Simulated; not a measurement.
# Ga2Ni2Nb8, r2SCAN: a self-consistent calculation at fixed positions

Program: an electronic-structure code (development build), plane waves with its own PAW datasets. The cell is a known structure type with other elements put in, at an estimated volume. It was generated, and needn't be a real material.

## Input

Lengths are in Å, energies in eV and positions fractional. Keys for the starting density, mixing and convergence are left out.

```yaml
crystal:
  lattice:
    - [6.128085, 0.0, 0.0]
    - [0.0, 6.128085, 0.0]
    - [0.0, 0.0, 5.004235]
  atoms:
    - { symbol: Ga, position: [0.5, 0.5, 0.25] }
    - { symbol: Ga, position: [0.5, 0.5, 0.75] }
    - { symbol: Ni, position: [0.0, 0.0, 0.25] }
    - { symbol: Ni, position: [0.0, 0.0, 0.75] }
    - { symbol: Nb, position: [0.162, 0.662, 0.0] }
    - { symbol: Nb, position: [0.338, 0.162, 0.0] }
    - { symbol: Nb, position: [0.838, 0.338, 0.0] }
    - { symbol: Nb, position: [0.662, 0.838, 0.0] }
    - { symbol: Nb, position: [0.162, 0.338, 0.5] }
    - { symbol: Nb, position: [0.338, 0.838, 0.5] }
    - { symbol: Nb, position: [0.838, 0.662, 0.5] }
    - { symbol: Nb, position: [0.662, 0.162, 0.5] }
kpoints:
  mp_grid: { grid: [3, 3, 4], shift: [0.5, 0.5, 0.5] }
magnetization:
  spin_polarized: false
scf:
  occupations: { method: fermi_dirac }
  lower_state_search: "off"
hamiltonian:
  pseudopotentials: { kind: paw }
  xc: r2scan
basis:
  ecutwfc: 500
```

## Result

- Free energy: -55782.3962 eV per cell, -4648.5330 eV per atom (its zero depends on the PAW datasets)
- Energy extrapolated to zero smearing: -55782.2285 eV per cell
- Valence electrons: 166
- k-points at the start of the run: 6
- Spin: not polarised

Electrons near each atom are the smooth valence density's integral over a sphere (radii in Å: Ga 1.40, Ni 1.38, Nb 1.40). The spheres may overlap, only waves up to 11 Å⁻¹ are summed, and the values aren't ionic charges.

| Atom | Electrons |
|---|---|
| Ga 1 | 13.08 |
| Ga 2 | 13.08 |
| Ni 3 | 18.24 |
| Ni 4 | 18.24 |
| Nb 5 | 11.41 |
| Nb 6 | 11.41 |
| Nb 7 | 11.41 |
| Nb 8 | 11.41 |
| Nb 9 | 11.41 |
| Nb 10 | 11.41 |
| Nb 11 | 11.41 |
| Nb 12 | 11.41 |

Long-wave Fourier components of the smooth valence density, as its integral over the cell times exp(-iG·r), in electrons:

| h k l | d, Å | Re | Im |
|---|---|---|---|
| 0 1 0 | 6.128 | 9.93 | 0.00 |
| 1 0 0 | 6.128 | 9.93 | 0.00 |
| 1 1 0 | 4.333 | 32.2 | 0.00 |
| 1 -1 0 | 4.333 | 32.2 | 0.00 |
| 0 2 0 | 3.064 | 21.0 | 0.00 |
| 2 0 0 | 3.064 | 21.0 | 0.00 |
| 1 2 0 | 2.741 | 8.69 | 0.00 |
| 1 -2 0 | 2.741 | 8.69 | 0.00 |
| 2 1 0 | 2.741 | 8.69 | 0.00 |
| 2 -1 0 | 2.741 | 8.69 | 0.00 |
| 0 0 2 | 2.502 | 1.54 | 0.00 |
| 1 2 1 | 2.404 | -30.5 | 0.00 |
| 1 2 -1 | 2.404 | -30.5 | 0.00 |
| 1 -2 1 | 2.404 | 30.5 | 0.00 |

This state isn't known to be the ground state.
